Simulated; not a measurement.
# Ca4Br4Hg6, PBE: a self-consistent calculation at fixed positions

Program: an electronic-structure code (development build), plane waves with its own PAW datasets. The cell is a known structure type with other elements put in, at an estimated volume. It was generated, and needn't be a real material.

## Input

Lengths are in Å, energies in eV and positions fractional. Keys for the starting density, mixing and convergence are left out.

```yaml
crystal:
  lattice:
    - [-4.696614, 4.696614, 4.696614]
    - [4.696614, -4.696614, 4.696614]
    - [4.696614, 4.696614, -4.696614]
  atoms:
    - { symbol: Ca, position: [0.548, 0.548, 0.548] }
    - { symbol: Ca, position: [0.5, 0.0, 0.952] }
    - { symbol: Ca, position: [0.952, 0.5, 0.0] }
    - { symbol: Ca, position: [0.0, 0.952, 0.5] }
    - { symbol: Br, position: [0.04, 0.04, 0.04] }
    - { symbol: Br, position: [0.5, 0.0, 0.46] }
    - { symbol: Br, position: [0.46, 0.5, 0.0] }
    - { symbol: Br, position: [0.0, 0.46, 0.5] }
    - { symbol: Hg, position: [0.25, 0.554, 0.304] }
    - { symbol: Hg, position: [0.75, 0.946, 0.196] }
    - { symbol: Hg, position: [0.304, 0.25, 0.554] }
    - { symbol: Hg, position: [0.196, 0.75, 0.946] }
    - { symbol: Hg, position: [0.554, 0.304, 0.25] }
    - { symbol: Hg, position: [0.946, 0.196, 0.75] }
kpoints:
  mp_grid: { grid: [3, 3, 3], shift: [0.0, 0.0, 0.0] }
magnetization:
  spin_polarized: false
scf:
  occupations: { method: fermi_dirac }
  lower_state_search: "off"
hamiltonian:
  pseudopotentials: { kind: paw }
  xc: pbe
basis:
  ecutwfc: 420
```

## Result

- Free energy: -101279.2785 eV per cell, -7234.2342 eV per atom (its zero depends on the PAW datasets)
- Energy extrapolated to zero smearing: -101279.2066 eV per cell
- Valence electrons: 188
- k-points at the start of the run: 4
- Spin: not polarised

Electrons near each atom are the smooth valence density's integral over a sphere (radii in Å: Ca 1.40, Br 1.40, Hg 1.40). The spheres may overlap, only waves up to 11 Å⁻¹ are summed, and the values aren't ionic charges.

| Atom | Electrons |
|---|---|
| Ca 1 | 8.65 |
| Ca 2 | 8.65 |
| Ca 3 | 8.65 |
| Ca 4 | 8.65 |
| Br 5 | 6.02 |
| Br 6 | 6.02 |
| Br 7 | 6.02 |
| Br 8 | 6.02 |
| Hg 9 | 18.70 |
| Hg 10 | 18.70 |
| Hg 11 | 18.70 |
| Hg 12 | 18.70 |
| Hg 13 | 18.70 |
| Hg 14 | 18.70 |

Long-wave Fourier components of the smooth valence density, as its integral over the cell times exp(-iG·r), in electrons:

| h k l | d, Å | Re | Im |
|---|---|---|---|
| 0 0 1 | 6.642 | 0.00 | -20.0 |
| 0 1 0 | 6.642 | 0.00 | -20.0 |
| 0 1 -1 | 6.642 | 0.00 | 20.0 |
| 1 0 0 | 6.642 | 0.00 | -20.0 |
| 1 0 -1 | 6.642 | 0.00 | -20.0 |
| 1 -1 0 | 6.642 | 0.00 | 20.0 |
| 1 1 -1 | 4.697 | -34.4 | 0.00 |
| 1 -1 1 | 4.697 | -34.4 | 0.00 |
| 1 -1 -1 | 4.697 | -34.4 | 0.00 |
| 0 1 1 | 3.835 | 17.0 | 32.2 |
| 0 1 -2 | 3.835 | 17.0 | 32.2 |
| 0 2 -1 | 3.835 | -17.0 | 32.2 |
| 1 0 1 | 3.835 | 17.0 | 32.2 |
| 1 0 -2 | 3.835 | -17.0 | -32.2 |

This state isn't known to be the ground state.
